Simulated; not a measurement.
# Ta2S3Sn2, PBE: a self-consistent calculation at fixed positions

Program: an electronic-structure code (development build), plane waves with its own PAW datasets. The cell is a crystal's, with a point defect. It was generated, and needn't be a real material.

## Input

Lengths are in Å, energies in eV and positions fractional. Keys for the starting density, mixing and convergence are left out.

```yaml
crystal:
  lattice:
    - [1.603044, 3.054587, -0.028353]
    - [-1.54889, 3.023321, -0.028089]
    - [-0.001394, -0.171865, 17.112147]
  atoms:
    - { symbol: Ta, position: [0.368677, 0.293724, 0.256965] }
    - { symbol: Ta, position: [0.645606, 0.684307, 0.733087] }
    - { symbol: S, position: [0.98646, 0.981805, 0.166103] }
    - { symbol: S, position: [0.969361, 0.017617, 0.671531] }
    - { symbol: S, position: [0.977198, 0.096578, 0.846714] }
    - { symbol: Sn, position: [0.018456, 0.964347, 0.993421] }
    - { symbol: Sn, position: [0.141158, 0.00645, 0.500072] }
kpoints:
  mp_grid: { grid: [6, 6, 1], shift: [0.0, 0.5, 0.0] }
magnetization:
  spin_polarized: false
scf:
  occupations: { method: fermi_dirac }
  lower_state_search: "off"
hamiltonian:
  pseudopotentials: { kind: paw }
  xc: pbe
basis:
  ecutwfc: 420
```

## Result

- Free energy: -34619.3554 eV per cell, -4945.6222 eV per atom (its zero depends on the PAW datasets)
- Energy extrapolated to zero smearing: -34619.2923 eV per cell
- Valence electrons: 72
- k-points at the start of the run: 18
- Spin: not polarised

Electrons near each atom are the smooth valence density's integral over a sphere (radii in Å: Ta 1.40, S 1.32, Sn 1.40). The spheres may overlap, only waves up to 11 Å⁻¹ are summed, and the values aren't ionic charges.

| Atom | Electrons |
|---|---|
| Ta 1 | 11.03 |
| Ta 2 | 11.84 |
| S 3 | 5.51 |
| S 4 | 6.16 |
| S 5 | 5.35 |
| Sn 6 | 12.13 |
| Sn 7 | 12.05 |

Long-wave Fourier components of the smooth valence density, as its integral over the cell times exp(-iG·r), in electrons:

| h k l | d, Å | Re | Im |
|---|---|---|---|
| 0 0 1 | 17.110 | 1.61 | 5.41 |
| 0 0 2 | 8.555 | -5.16 | -4.54 |
| 0 0 3 | 5.703 | -0.14 | 2.58 |
| 0 0 4 | 4.277 | 31.0 | 8.41 |
| 0 0 5 | 3.422 | -5.74 | -1.94 |
| 1 1 0 | 3.038 | 14.1 | -6.42 |
| 1 1 -1 | 3.001 | -7.40 | 4.71 |
| 1 1 1 | 2.981 | 17.3 | 9.79 |
| 1 1 -2 | 2.881 | 15.2 | -4.13 |
| 0 0 6 | 2.852 | 11.3 | -2.02 |
| 1 1 2 | 2.846 | 15.1 | -6.16 |
| 1 0 0 | 2.819 | 11.6 | -5.28 |
| 1 0 -1 | 2.786 | 14.0 | 2.16 |
| 1 0 1 | 2.778 | -4.76 | 7.13 |

This state isn't known to be the ground state.
